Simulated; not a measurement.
# O, r2SCAN: a self-consistent calculation at fixed positions

Program: an electronic-structure code (development build), plane waves with its own PAW datasets. The system is an isolated atom, molecule or cluster in a periodic box.

## Input

Lengths are in Å, energies in eV and positions fractional. Keys for the starting density, mixing and convergence are left out.

```yaml
crystal:
  lattice:
    - [11.406602, 0.0, 0.0]
    - [0.0, 11.507643, 0.0]
    - [0.0, 0.0, 9.402224]
  atoms:
    - { symbol: O, position: [0.527088, 0.450241, 0.522335] }
kpoints:
  mp_grid: { grid: [1, 1, 1], shift: [0.0, 0.0, 0.0] }
magnetization:
  spin_polarized: false
scf:
  occupations: { method: fermi_dirac }
  lower_state_search: "off"
hamiltonian:
  pseudopotentials: { kind: paw }
  xc: r2scan
basis:
  ecutwfc: 500
```

## Result

- Free energy: -560.6442 eV per cell, -560.6442 eV per atom (its zero depends on the PAW datasets)
- Energy extrapolated to zero smearing: -560.4533 eV per cell
- Valence electrons: 6
- k-points at the start of the run: 1
- Spin: not polarised

Electrons near each atom are the smooth valence density's integral over a sphere (radii in Å: O 0.95). The spheres may overlap, only waves up to 11 Å⁻¹ are summed, and the values aren't ionic charges.

| Atom | Electrons |
|---|---|
| O 1 | 5.02 |

Long-wave Fourier components of the smooth valence density, as its integral over the cell times exp(-iG·r), in electrons:

| h k l | d, Å | Re | Im |
|---|---|---|---|
| 0 1 0 | 11.508 | -5.56 | -1.80 |
| 1 0 0 | 11.407 | -5.76 | 0.99 |
| 0 0 1 | 9.402 | -5.71 | 0.81 |
| 1 1 0 | 8.101 | 5.63 | 0.81 |
| 1 -1 0 | 8.101 | 5.04 | -2.64 |
| 0 1 1 | 7.281 | 5.54 | 0.96 |
| 0 1 -1 | 7.281 | 5.05 | 2.46 |
| 1 0 1 | 7.255 | 5.35 | -1.72 |
| 1 0 -1 | 7.255 | 5.61 | -0.17 |
| 1 1 1 | 6.137 | -5.47 | -0.01 |
| 1 1 -1 | 6.137 | -5.25 | -1.53 |
| 1 -1 1 | 6.137 | -4.44 | 3.19 |
| 1 -1 -1 | 6.137 | -5.16 | 1.84 |
| 0 2 0 | 5.754 | 4.38 | 3.16 |

This state isn't known to be the ground state.
